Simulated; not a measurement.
# In5IrYbH, PBE: a self-consistent calculation at fixed positions

Program: an electronic-structure code (development build), plane waves with its own PAW datasets. The cell is a crystal's, with a point defect. It was generated, and needn't be a real material.

## Input

Lengths are in Å, energies in eV and positions fractional. Keys for the starting density, mixing and convergence are left out.

```yaml
crystal:
  lattice:
    - [4.696954, -0.004104, 0.036832]
    - [-0.004104, 5.035992, -0.079968]
    - [0.059017, -0.128135, 7.502096]
  atoms:
    - { symbol: In, position: [0.500237, 0.487015, 0.990622] }
    - { symbol: Ir, position: [0.986254, 0.99199, 0.494429] }
    - { symbol: In, position: [0.512473, 0.990983, 0.287249] }
    - { symbol: In, position: [0.023253, 0.488016, 0.285469] }
    - { symbol: In, position: [0.465596, 0.013406, 0.705665] }
    - { symbol: In, position: [0.012472, 0.529641, 0.686203] }
    - { symbol: Yb, position: [0.995709, 0.996198, 0.990721] }
    - { symbol: H, position: [0.630732, 0.413639, 0.482627] }
kpoints:
  mp_grid: { grid: [4, 4, 3], shift: [0.5, 0.0, 0.0] }
magnetization:
  spin_polarized: false
scf:
  occupations: { method: fermi_dirac }
  lower_state_search: "off"
hamiltonian:
  pseudopotentials: { kind: paw }
  xc: pbe
basis:
  ecutwfc: 420
```

## Result

- Free energy: -53735.9564 eV per cell, -6716.9945 eV per atom (its zero depends on the PAW datasets)
- Energy extrapolated to zero smearing: -53735.8775 eV per cell
- Valence electrons: 107
- k-points at the start of the run: 24
- Spin: not polarised

Electrons near each atom are the smooth valence density's integral over a sphere (radii in Å: In 1.40, Ir 1.40, Yb 1.40, H 0.66). The spheres may overlap, only waves up to 11 Å⁻¹ are summed, and the values aren't ionic charges.

| Atom | Electrons |
|---|---|
| In 1 | 11.42 |
| Ir 2 | 15.84 |
| In 3 | 11.47 |
| In 4 | 11.41 |
| In 5 | 11.48 |
| In 6 | 11.42 |
| Yb 7 | 22.03 |
| H 8 | 0.53 |

Long-wave Fourier components of the smooth valence density, as the integral over the cell of the density times exp(-iG·r), in electrons:

| h k l | d, Å | Re | Im |
|---|---|---|---|
| 0 0 1 | 7.498 | 4.28 | 0.57 |
| 0 1 0 | 5.034 | 23.5 | 0.77 |
| 1 0 0 | 4.697 | 23.0 | -1.29 |
| 0 1 -1 | 4.245 | -0.52 | -1.74 |
| 0 1 1 | 4.117 | -2.47 | -0.30 |
| 1 0 1 | 4.009 | -1.32 | -0.15 |
| 1 0 -1 | 3.953 | -5.33 | -0.20 |
| 0 0 2 | 3.749 | 10.1 | 0.95 |
| 1 -1 0 | 3.436 | 4.52 | -1.42 |
| 1 1 0 | 3.432 | 4.59 | 4.76 |
| 1 -1 1 | 3.165 | 28.4 | 1.78 |
| 1 1 -1 | 3.134 | 22.4 | -2.24 |
| 1 1 1 | 3.108 | 21.8 | 1.39 |
| 1 -1 -1 | 3.084 | 16.7 | -1.59 |

This state isn't known to be the ground state.
